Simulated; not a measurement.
# Eu2Ge2Rb2S8, a composed functional: a self-consistent calculation at fixed positions

Program: an electronic-structure code (development build), plane waves with its own PAW datasets. The cell is a known structure type with other elements put in, at an estimated volume. It was generated, and needn't be a real material.

## Input

Lengths are in Å, energies in eV and positions fractional. Keys for the starting density, mixing and convergence are left out.

```yaml
crystal:
  lattice:
    - [6.686007, 0.0, 0.0]
    - [0.0, 6.828765, 0.0]
    - [-2.701003, 0.0, 8.41263]
  atoms:
    - { symbol: Eu, position: [0.2698, 0.96425, 0.94753] }
    - { symbol: Eu, position: [0.7302, 0.46425, 0.05247] }
    - { symbol: Ge, position: [0.72077, 0.99863, 0.82084] }
    - { symbol: Ge, position: [0.27923, 0.49863, 0.17916] }
    - { symbol: Rb, position: [0.2329, 0.9821, 0.4361] }
    - { symbol: Rb, position: [0.7671, 0.4821, 0.5639] }
    - { symbol: S, position: [0.4741, 0.2375, 0.7753] }
    - { symbol: S, position: [0.5259, 0.7375, 0.2247] }
    - { symbol: S, position: [0.4843, 0.228, 0.2084] }
    - { symbol: S, position: [0.5157, 0.728, 0.7916] }
    - { symbol: S, position: [0.9208, 0.0008, 0.6589] }
    - { symbol: S, position: [0.0792, 0.5008, 0.3411] }
    - { symbol: S, position: [0.0729, 0.5567, 0.927] }
    - { symbol: S, position: [0.9271, 0.0567, 0.073] }
kpoints:
  mp_grid: { grid: [3, 3, 2], shift: [0.0, 0.5, 0.5] }
magnetization:
  spin_polarized: false
scf:
  occupations: { method: gaussian, width: 0.1093 }
  lower_state_search: standard
hamiltonian:
  pseudopotentials: { kind: paw }
  xc: { exchange: r2scan, correlation: pbe }
basis:
  ecutwfc: 500
```

## Result

- Free energy: -39971.4067 eV per cell, -2855.1005 eV per atom (its zero depends on the PAW datasets)
- Energy extrapolated to zero smearing: -39971.4067 eV per cell
- Valence electrons: 128
- k-points at the start of the run: 6
- Spin: not polarised

Electrons near each atom are the smooth valence density's integral over a sphere (radii in Å: Eu 1.40, Ge 1.40, Rb 1.40, S 1.32). The spheres may overlap, only waves up to 11 Å⁻¹ are summed, and the values aren't ionic charges.

| Atom | Electrons |
|---|---|
| Eu 1 | 14.49 |
| Eu 2 | 14.49 |
| Ge 3 | 13.25 |
| Ge 4 | 13.25 |
| Rb 5 | 7.47 |
| Rb 6 | 7.47 |
| S 7 | 5.37 |
| S 8 | 5.37 |
| S 9 | 5.37 |
| S 10 | 5.37 |
| S 11 | 5.35 |
| S 12 | 5.35 |
| S 13 | 5.36 |
| S 14 | 5.36 |

Long-wave Fourier components of the smooth valence density, as the integral over the cell of the density times exp(-iG·r), in electrons:

| h k l | d, Å | Re | Im |
|---|---|---|---|
| 0 0 1 | 8.413 | 34.2 | 0.00 |
| 1 0 0 | 6.366 | -8.62 | 0.00 |
| 1 0 -1 | 6.042 | 12.3 | 0.00 |
| 0 1 1 | 5.302 | -2.68 | 28.5 |
| 0 1 -1 | 5.302 | 2.68 | -28.5 |
| 1 1 0 | 4.656 | 5.93 | -6.66 |
| 1 -1 0 | 4.656 | -5.93 | -6.66 |
| 1 1 -1 | 4.525 | 5.65 | 0.27 |
| 1 -1 -1 | 4.525 | -5.65 | 0.27 |
| 1 0 1 | 4.462 | -24.7 | 0.00 |
| 1 0 -2 | 4.139 | 4.69 | 0.00 |
| 1 1 1 | 3.735 | 3.40 | -3.03 |
| 1 -1 1 | 3.735 | -3.40 | -3.03 |
| 0 1 2 | 3.581 | -7.15 | 24.9 |

This state isn't known to be the ground state. Spin polarisation was switched off, and a magnetic state may lie much lower.
